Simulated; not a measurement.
# ReN2F6, PBE: a self-consistent calculation at fixed positions

Program: an electronic-structure code (development build), plane waves with its own PAW datasets. The cell is strained, with displaced atoms. It was generated, and needn't be a real material.

## Input

Lengths are in Å, energies in eV and positions fractional. Keys for the starting density, mixing and convergence are left out.

```yaml
crystal:
  lattice:
    - [3.066482, 5.216791, 0.02783]
    - [-3.063546, 5.215096, -0.014036]
    - [0.032574, 0.006196, 4.755855]
  atoms:
    - { symbol: Re, position: [0.029727, 0.014922, 0.98528] }
    - { symbol: "N", position: [0.664049, 0.67376, 0.683606] }
    - { symbol: "N", position: [0.330594, 0.385249, 0.245622] }
    - { symbol: F, position: [0.281825, 0.851904, 0.249492] }
    - { symbol: F, position: [0.86866, 0.316052, 0.230707] }
    - { symbol: F, position: [0.874737, 0.84741, 0.227762] }
    - { symbol: F, position: [0.149614, 0.167527, 0.794525] }
    - { symbol: F, position: [0.150677, 0.706208, 0.811787] }
    - { symbol: F, position: [0.660539, 0.19559, 0.701352] }
kpoints:
  mp_grid: { grid: [4, 4, 4], shift: [0.0, 0.5, 0.0] }
magnetization:
  spin_polarized: false
scf:
  occupations: { method: fermi_dirac }
  lower_state_search: "off"
hamiltonian:
  pseudopotentials: { kind: paw }
  xc: pbe
basis:
  ecutwfc: 420
```

## Result

- Free energy: -16466.6143 eV per cell, -1829.6238 eV per atom (its zero depends on the PAW datasets)
- Energy extrapolated to zero smearing: -16466.2439 eV per cell
- Valence electrons: 67
- k-points at the start of the run: 32
- Spin: not polarised

Electrons near each atom are the smooth valence density's integral over a sphere (radii in Å: Re 1.40, N 1.02, F 0.96). The spheres may overlap, only waves up to 11 Å⁻¹ are summed, and the values aren't ionic charges.

| Atom | Electrons |
|---|---|
| Re 1 | 14.63 |
| N 2 | 3.98 |
| N 3 | 3.97 |
| F 4 | 6.67 |
| F 5 | 6.62 |
| F 6 | 6.61 |
| F 7 | 6.81 |
| F 8 | 6.69 |
| F 9 | 6.51 |

Long-wave Fourier components of the smooth valence density, as its integral over the cell times exp(-iG·r), in electrons:

| h k l | d, Å | Re | Im |
|---|---|---|---|
| 1 0 0 | 5.286 | 18.8 | -3.97 |
| 0 1 0 | 5.284 | 14.9 | -1.04 |
| 1 1 0 | 5.216 | 19.1 | -2.59 |
| 0 0 1 | 4.755 | 13.3 | -0.36 |
| 1 0 1 | 3.559 | 14.9 | -9.12 |
| 0 1 -1 | 3.553 | 5.53 | -0.40 |
| 1 1 1 | 3.519 | 8.10 | -2.96 |
| 0 1 1 | 3.516 | 13.3 | 0.93 |
| 1 0 -1 | 3.513 | 12.7 | -3.85 |
| 1 1 -1 | 3.510 | 10.3 | -1.43 |
| 1 -1 0 | 3.065 | 4.32 | -3.46 |
| 2 1 0 | 3.025 | 3.91 | -6.78 |
| 1 2 0 | 3.024 | 2.89 | -2.33 |
| 2 0 0 | 2.643 | -6.56 | -4.68 |

This state isn't known to be the ground state.
